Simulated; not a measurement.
# Pb3Ho, a composed functional: a self-consistent calculation at fixed positions

Program: an electronic-structure code (development build), plane waves with its own PAW datasets. The cell matches entry 1538903 of the Crystallography Open Database, at 1.045 times its volume per atom.

## Input

Lengths are in Å, energies in eV and positions fractional. Keys for the starting density, mixing and convergence are left out.

```yaml
crystal:
  lattice:
    - [4.870474, 0.0, 0.0]
    - [0.0, 4.870474, 0.0]
    - [0.0, 0.0, 4.870474]
  atoms:
    - { symbol: Pb, position: [0.0, 0.5, 0.5] }
    - { symbol: Pb, position: [0.5, 0.0, 0.5] }
    - { symbol: Pb, position: [0.5, 0.5, 0.0] }
    - { symbol: Ho, position: [0.0, 0.0, 0.0] }
kpoints:
  mp_grid: { grid: [2, 2, 2], shift: [0, 0, 0] }
magnetization:
  spin_polarized: false
scf:
  occupations: { method: fermi_dirac, width: 0.1194 }
hamiltonian:
  pseudopotentials: { kind: paw }
  xc: { preset: r2scan0, exx: 0.159 }
basis:
  ecutwfc: 500
```

## Result

The hybrid ran on the mesh above. Its free energy and density were then corrected to a 4×4×4 mesh, by adding the change that an r2SCAN run showed between the two meshes.

- Free energy: -47083.3758 eV per cell, -11770.8440 eV per atom (its zero depends on the PAW datasets)
- Valence electrons: 63
- Spin: not polarised

Electrons near each atom are the smooth valence density's integral over a sphere (radii in Å: Pb 1.40, Ho 1.40). The spheres may overlap, only waves up to 11 Å⁻¹ are summed, and the values aren't ionic charges.

| Atom | Electrons |
|---|---|
| Pb 1 | 12.08 |
| Pb 2 | 12.03 |
| Pb 3 | 12.03 |
| Ho 4 | 18.76 |

Long-wave Fourier components of the smooth valence density, as its integral over the cell times exp(-iG·r), in electrons:

| h k l | d, Å | Re | Im |
|---|---|---|---|
| 0 0 1 | 4.870 | 6.40 | 0.00 |
| 0 1 0 | 4.870 | 6.40 | 0.00 |
| 1 0 0 | 4.870 | 6.45 | 0.00 |
| 0 1 1 | 3.444 | 6.08 | 0.00 |
| 0 1 -1 | 3.444 | 6.11 | 0.00 |
| 1 0 1 | 3.444 | 6.03 | 0.00 |
| 1 0 -1 | 3.444 | 6.03 | 0.00 |
| 1 1 0 | 3.444 | 6.03 | 0.00 |
| 1 -1 0 | 3.444 | 6.03 | 0.00 |
| 1 1 1 | 2.812 | 33.8 | 0.00 |
| 1 1 -1 | 2.812 | 33.8 | 0.00 |
| 1 -1 1 | 2.812 | 33.8 | 0.00 |
| 1 -1 -1 | 2.812 | 33.8 | 0.00 |
| 0 0 2 | 2.435 | 28.8 | 0.00 |

A later search on this cell and these settings reached a lower state, so the state above isn't the ground state.
